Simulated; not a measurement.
# KAs4O6Br, r2SCAN: a self-consistent calculation at fixed positions

Program: an electronic-structure code (development build), plane waves with its own PAW datasets. The cell is a slab in vacuum. It was generated, and needn't be a real material.

## Input

Lengths are in Å, energies in eV and positions fractional. Keys for the starting density, mixing and convergence are left out.

```yaml
crystal:
  lattice:
    - [8.995467, 0.0, 0.0]
    - [0.054067, 5.251785, 0.0]
    - [0.0, 0.0, 13.107632]
  atoms:
    - { symbol: K, position: [0.519832, 0.708147, 0.203032] }
    - { symbol: As, position: [0.228066, 0.221876, 0.089711] }
    - { symbol: As, position: [0.223485, 0.213241, 0.321555] }
    - { symbol: As, position: [0.797642, 0.19967, 0.095376] }
    - { symbol: As, position: [0.807936, 0.194323, 0.31344] }
    - { symbol: O, position: [0.325627, 0.217512, 0.21005] }
    - { symbol: O, position: [0.312154, 0.455123, 0.030245] }
    - { symbol: O, position: [0.312288, 0.95725, 0.040702] }
    - { symbol: O, position: [0.681147, 0.957739, 0.027731] }
    - { symbol: O, position: [0.676831, 0.446058, 0.027241] }
    - { symbol: O, position: [0.694673, 0.195471, 0.201845] }
    - { symbol: Br, position: [0.011856, 0.693773, 0.200951] }
kpoints:
  mp_grid: { grid: [2, 4, 1], shift: [0.5, 0.5, 0.0] }
magnetization:
  spin_polarized: false
scf:
  occupations: { method: fermi_dirac }
  lower_state_search: "off"
hamiltonian:
  pseudopotentials: { kind: paw }
  xc: r2scan
basis:
  ecutwfc: 500
```

## Result

- Free energy: -27190.7604 eV per cell, -2265.8967 eV per atom (its zero depends on the PAW datasets)
- Energy extrapolated to zero smearing: -27190.5502 eV per cell
- Valence electrons: 112
- k-points at the start of the run: 4
- Spin: not polarised

Electrons near each atom are the smooth valence density's integral over a sphere (radii in Å: K 1.40, As 1.40, O 0.95, Br 1.40). The spheres may overlap, only waves up to 11 Å⁻¹ are summed, and the values aren't ionic charges.

| Atom | Electrons |
|---|---|
| K 1 | 7.78 |
| As 2 | 15.78 |
| As 3 | 14.17 |
| As 4 | 15.08 |
| As 5 | 14.03 |
| O 6 | 5.79 |
| O 7 | 5.65 |
| O 8 | 5.58 |
| O 9 | 5.41 |
| O 10 | 5.39 |
| O 11 | 5.87 |
| Br 12 | 5.91 |

Long-wave Fourier components of the smooth valence density, as its integral over the cell times exp(-iG·r), in electrons:

| h k l | d, Å | Re | Im |
|---|---|---|---|
| 0 0 1 | 13.108 | 43.8 | -72.9 |
| 1 0 0 | 8.995 | -2.53 | -0.63 |
| 1 0 1 | 7.417 | -9.11 | -1.56 |
| 1 0 -1 | 7.417 | -8.90 | 2.70 |
| 0 0 2 | 6.554 | -6.73 | -26.7 |
| 1 0 2 | 5.297 | -4.57 | 4.70 |
| 1 0 -2 | 5.297 | -6.70 | -8.10 |
| 0 1 0 | 5.252 | 12.8 | -47.8 |
| 0 1 1 | 4.875 | -32.0 | -19.6 |
| 0 1 -1 | 4.875 | 35.8 | -0.30 |
| 1 1 0 | 4.556 | 0.49 | -5.12 |
| 1 -1 0 | 4.515 | 4.18 | 11.9 |
| 2 0 0 | 4.497 | -52.0 | 5.44 |
| 0 0 3 | 4.369 | 19.7 | -14.1 |

This state isn't known to be the ground state.
